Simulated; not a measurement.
# OH, PBE: a self-consistent calculation at fixed positions

Program: an electronic-structure code (development build), plane waves with its own PAW datasets. The system is an isolated atom, molecule or cluster in a periodic box.

## Input

Lengths are in Å, energies in eV and positions fractional. Keys for the starting density, mixing and convergence are left out.

```yaml
crystal:
  lattice:
    - [7.509661, 0.0, 0.0]
    - [0.0, 7.983365, 0.0]
    - [0.0, 0.0, 6.083688]
  atoms:
    - { symbol: O, position: [0.231674, 0.861413, 0.39666] }
    - { symbol: H, position: [0.200058, 0.78064, 0.50237] }
kpoints:
  mp_grid: { grid: [1, 1, 1], shift: [0.0, 0.0, 0.0] }
magnetization:
  spin_polarized: false
scf:
  occupations: { method: fermi_dirac }
  lower_state_search: "off"
hamiltonian:
  pseudopotentials: { kind: paw }
  xc: pbe
basis:
  ecutwfc: 420
```

## Result

- Free energy: -579.7319 eV per cell, -289.8659 eV per atom (its zero depends on the PAW datasets)
- Energy extrapolated to zero smearing: -579.6194 eV per cell
- Valence electrons: 7
- k-points at the start of the run: 1
- Spin: not polarised

Electrons near each atom are the smooth valence density's integral over a sphere (radii in Å: O 0.95, H 0.66). The spheres may overlap, only waves up to 11 Å⁻¹ are summed, and the values aren't ionic charges.

| Atom | Electrons |
|---|---|
| O 1 | 5.51 |
| H 2 | 1.12 |

Long-wave Fourier components of the smooth valence density, as its integral over the cell times exp(-iG·r), in electrons:

| h k l | d, Å | Re | Im |
|---|---|---|---|
| 0 1 0 | 7.983 | 3.99 | 5.20 |
| 1 0 0 | 7.510 | 0.87 | -6.50 |
| 0 0 1 | 6.084 | -5.19 | -3.48 |
| 1 1 0 | 5.470 | 5.29 | -3.04 |
| 1 -1 0 | 5.470 | -4.37 | -4.38 |
| 0 1 1 | 4.839 | -0.39 | -6.01 |
| 0 1 -1 | 4.839 | -5.45 | -1.77 |
| 1 0 1 | 4.727 | -3.92 | 4.46 |
| 1 0 -1 | 4.727 | 2.58 | 5.21 |
| 1 1 1 | 4.068 | -5.67 | -0.39 |
| 1 1 -1 | 4.068 | -2.26 | 4.80 |
| 1 -1 1 | 4.068 | 1.03 | 5.39 |
| 1 -1 -1 | 4.068 | 5.54 | 1.12 |
| 0 2 0 | 3.992 | -1.38 | 5.25 |

This state isn't known to be the ground state.
